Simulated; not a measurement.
# O8B4Cl2Tb2, r2SCAN: a self-consistent calculation at fixed positions

Program: an electronic-structure code (development build), plane waves with its own PAW datasets. The cell is a known structure type with other elements put in, at an estimated volume. It was generated, and needn't be a real material.

## Input

Lengths are in Å, energies in eV and positions fractional. Keys for the starting density, mixing and convergence are left out.

```yaml
crystal:
  lattice:
    - [4.20421, 0.0, 0.0]
    - [2.019315, 6.255291, 0.0]
    - [0.108163, 1.142578, 8.051968]
  atoms:
    - { symbol: O, position: [0.5232, 0.6249, 0.1813] }
    - { symbol: O, position: [0.4768, 0.3751, 0.8187] }
    - { symbol: B, position: [0.4369, 0.4376, 0.1923] }
    - { symbol: B, position: [0.5631, 0.5624, 0.8077] }
    - { symbol: O, position: [0.6348, 0.2359, 0.2072] }
    - { symbol: O, position: [0.3652, 0.7641, 0.7928] }
    - { symbol: B, position: [0.8375, 0.6491, 0.1466] }
    - { symbol: B, position: [0.1625, 0.3509, 0.8534] }
    - { symbol: O, position: [0.1009, 0.464, 0.1761] }
    - { symbol: O, position: [0.8991, 0.536, 0.8239] }
    - { symbol: O, position: [0.8383, 0.8465, 0.081] }
    - { symbol: O, position: [0.1617, 0.1535, 0.919] }
    - { symbol: Cl, position: [0.853, 0.79676, 0.45737] }
    - { symbol: Cl, position: [0.147, 0.20324, 0.54263] }
    - { symbol: Tb, position: [0.21524, 0.03111, 0.22261] }
    - { symbol: Tb, position: [0.78476, 0.96889, 0.77739] }
kpoints:
  mp_grid: { grid: [5, 3, 3], shift: [0.5, 0.5, 0.0] }
magnetization:
  spin_polarized: false
scf:
  occupations: { method: gaussian, width: 0.0369 }
  lower_state_search: standard
hamiltonian:
  pseudopotentials: { kind: paw }
  xc: r2scan
basis:
  ecutwfc: 500
```

## Result

- Free energy: -27268.6755 eV per cell, -1704.2922 eV per atom (its zero depends on the PAW datasets)
- Energy extrapolated to zero smearing: -27268.6755 eV per cell
- Valence electrons: 112
- k-points at the start of the run: 23
- Spin: not polarised

Electrons near each atom are the smooth valence density's integral over a sphere (radii in Å: O 0.95, B 1.15, Cl 1.28, Tb 1.40). The spheres may overlap, only waves up to 11 Å⁻¹ are summed, and the values aren't ionic charges.

| Atom | Electrons |
|---|---|
| O 1 | 6.07 |
| O 2 | 6.07 |
| B 3 | 5.54 |
| B 4 | 5.54 |
| O 5 | 5.92 |
| O 6 | 5.92 |
| B 7 | 5.44 |
| B 8 | 5.44 |
| O 9 | 6.10 |
| O 10 | 6.10 |
| O 11 | 5.91 |
| O 12 | 5.91 |
| Cl 13 | 6.23 |
| Cl 14 | 6.23 |
| Tb 15 | 16.45 |
| Tb 16 | 16.45 |

Long-wave Fourier components of the smooth valence density, as its integral over the cell times exp(-iG·r), in electrons:

| h k l | d, Å | Re | Im |
|---|---|---|---|
| 0 0 1 | 8.052 | 21.7 | 0.00 |
| 0 1 0 | 6.193 | 16.9 | 0.00 |
| 0 1 1 | 5.281 | -6.37 | 0.00 |
| 0 1 -1 | 4.606 | 0.51 | 0.00 |
| 0 0 2 | 4.026 | -37.2 | 0.00 |
| 1 0 0 | 3.999 | 7.15 | 0.00 |
| 1 1 0 | 3.962 | -6.18 | 0.00 |
| 1 1 1 | 3.642 | -13.3 | 0.00 |
| 1 0 -1 | 3.626 | 12.7 | 0.00 |
| 0 1 2 | 3.616 | -5.64 | 0.00 |
| 1 0 1 | 3.538 | -16.2 | 0.00 |
| 1 1 -1 | 3.474 | 14.5 | 0.00 |
| 0 1 -2 | 3.178 | -7.36 | 0.00 |
| 0 2 0 | 3.097 | 12.3 | 0.00 |

This state isn't known to be the ground state.
